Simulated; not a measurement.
# BiGe, a composed functional: a self-consistent calculation at fixed positions

Program: an electronic-structure code (development build), plane waves with its own PAW datasets. The cell is a known structure type with other elements put in, at an estimated volume. It was generated, and needn't be a real material.

## Input

Lengths are in Å, energies in eV and positions fractional. Keys for the starting density, mixing and convergence are left out.

```yaml
crystal:
  lattice:
    - [0.0, 2.926688, 2.926688]
    - [2.926688, 0.0, 2.926688]
    - [2.926688, 2.926688, 0.0]
  atoms:
    - { symbol: Bi, position: [0.5, 0.5, 0.5] }
    - { symbol: Ge, position: [0.0, 0.0, 0.0] }
kpoints:
  mp_grid: { grid: [5, 5, 5], shift: [0.0, 0.0, 0.0] }
magnetization:
  spin_polarized: false
scf:
  occupations: { method: fermi_dirac }
  lower_state_search: "off"
hamiltonian:
  pseudopotentials: { kind: paw }
  xc: { exchange: { slater: 0.87, pbe: 0.13 }, correlation: vwn5 }
basis:
  ecutwfc: 420
```

## Result

- Free energy: -16370.5588 eV per cell, -8185.2794 eV per atom (its zero depends on the PAW datasets)
- Energy extrapolated to zero smearing: -16370.5356 eV per cell
- Valence electrons: 29
- k-points at the start of the run: 10
- Spin: not polarised

Electrons near each atom are the smooth valence density's integral over a sphere (radii in Å: Bi 1.40, Ge 1.40). The spheres may overlap, only waves up to 11 Å⁻¹ are summed, and the values aren't ionic charges.

| Atom | Electrons |
|---|---|
| Bi 1 | 12.93 |
| Ge 2 | 12.85 |

Long-wave Fourier components of the smooth valence density, as its integral over the cell times exp(-iG·r), in electrons:

| h k l | d, Å | Re | Im |
|---|---|---|---|
| 0 0 1 | 3.379 | 1.42 | 0.00 |
| 0 1 0 | 3.379 | 1.42 | 0.00 |
| 1 0 0 | 3.379 | 1.42 | 0.00 |
| 1 1 1 | 3.379 | 1.42 | 0.00 |
| 0 1 1 | 2.927 | 17.2 | 0.00 |
| 1 0 1 | 2.927 | 17.2 | 0.00 |
| 1 1 0 | 2.927 | 17.2 | 0.00 |
| 0 1 -1 | 2.070 | 12.1 | 0.00 |
| 1 0 -1 | 2.070 | 12.1 | 0.00 |
| 1 1 2 | 2.070 | 12.1 | 0.00 |
| 1 2 1 | 2.070 | 12.1 | 0.00 |
| 1 -1 0 | 2.070 | 12.1 | 0.00 |
| 2 1 1 | 2.070 | 12.1 | 0.00 |
| 0 1 2 | 1.765 | 3.19 | 0.00 |

This state isn't known to be the ground state.
